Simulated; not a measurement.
# AgMgAs, PBE: a self-consistent calculation at fixed positions

Program: an electronic-structure code (development build), plane waves with its own PAW datasets. The cell is a slab in vacuum. It was generated, and needn't be a real material.

## Input

Lengths are in Å, energies in eV and positions fractional. Keys for the starting density, mixing and convergence are left out.

```yaml
crystal:
  lattice:
    - [4.378507, 0.0, 0.0]
    - [-0.028006, 4.384769, 0.0]
    - [0.0, 0.0, 15.88530737]
  atoms:
    - { symbol: Ag, position: [0.859633, 0.58834, 0.45123445] }
    - { symbol: Mg, position: [0.405359, 0.583807, 0.54876555] }
    - { symbol: As, position: [0.911997, 0.049708, 0.54005295] }
kpoints:
  mp_grid: { grid: [4, 4, 1], shift: [0.5, 0.0, 0.0] }
magnetization:
  spin_polarized: false
scf:
  occupations: { method: fermi_dirac }
hamiltonian:
  pseudopotentials: { kind: paw }
  xc: pbe
basis:
  ecutwfc: 420
efield:
  axis: 3
  dipole_correction: true
```

## Result

- Free energy: -14369.2605 eV per cell, -4789.7535 eV per atom (its zero depends on the PAW datasets)
- Energy extrapolated to zero smearing: -14369.2367 eV per cell
- Valence electrons: 44
- k-points at the start of the run: 8
- Spin: not polarised

Electrons near each atom are the smooth valence density's integral over a sphere (radii in Å: Ag 1.40, Mg 1.40, As 1.40). The spheres may overlap, only waves up to 11 Å⁻¹ are summed, and the values aren't ionic charges.

| Atom | Electrons |
|---|---|
| Ag 1 | 18.07 |
| Mg 2 | 8.77 |
| As 3 | 13.91 |

Long-wave Fourier components of the smooth valence density, as its integral over the cell times exp(-iG·r), in electrons:

| h k l | d, Å | Re | Im |
|---|---|---|---|
| 0 0 1 | 15.885 | -41.5 | 0.99 |
| 0 0 2 | 7.943 | 34.5 | -1.87 |
| 0 0 3 | 5.295 | -24.8 | 2.62 |
| 0 1 0 | 4.385 | -8.23 | 8.40 |
| 1 0 0 | 4.378 | 13.6 | 13.9 |
| 0 1 1 | 4.227 | 9.78 | -3.16 |
| 0 1 -1 | 4.227 | 5.51 | -12.6 |
| 1 0 1 | 4.221 | -9.60 | -15.4 |
| 1 0 -1 | 4.221 | -16.1 | -10.8 |
| 0 0 4 | 3.971 | 14.1 | -3.33 |
| 0 1 2 | 3.839 | -9.90 | -2.21 |
| 0 1 -2 | 3.839 | -2.11 | 15.0 |
| 1 0 2 | 3.834 | 4.95 | 15.2 |
| 1 0 -2 | 3.834 | 16.9 | 6.79 |

This state isn't known to be the ground state.
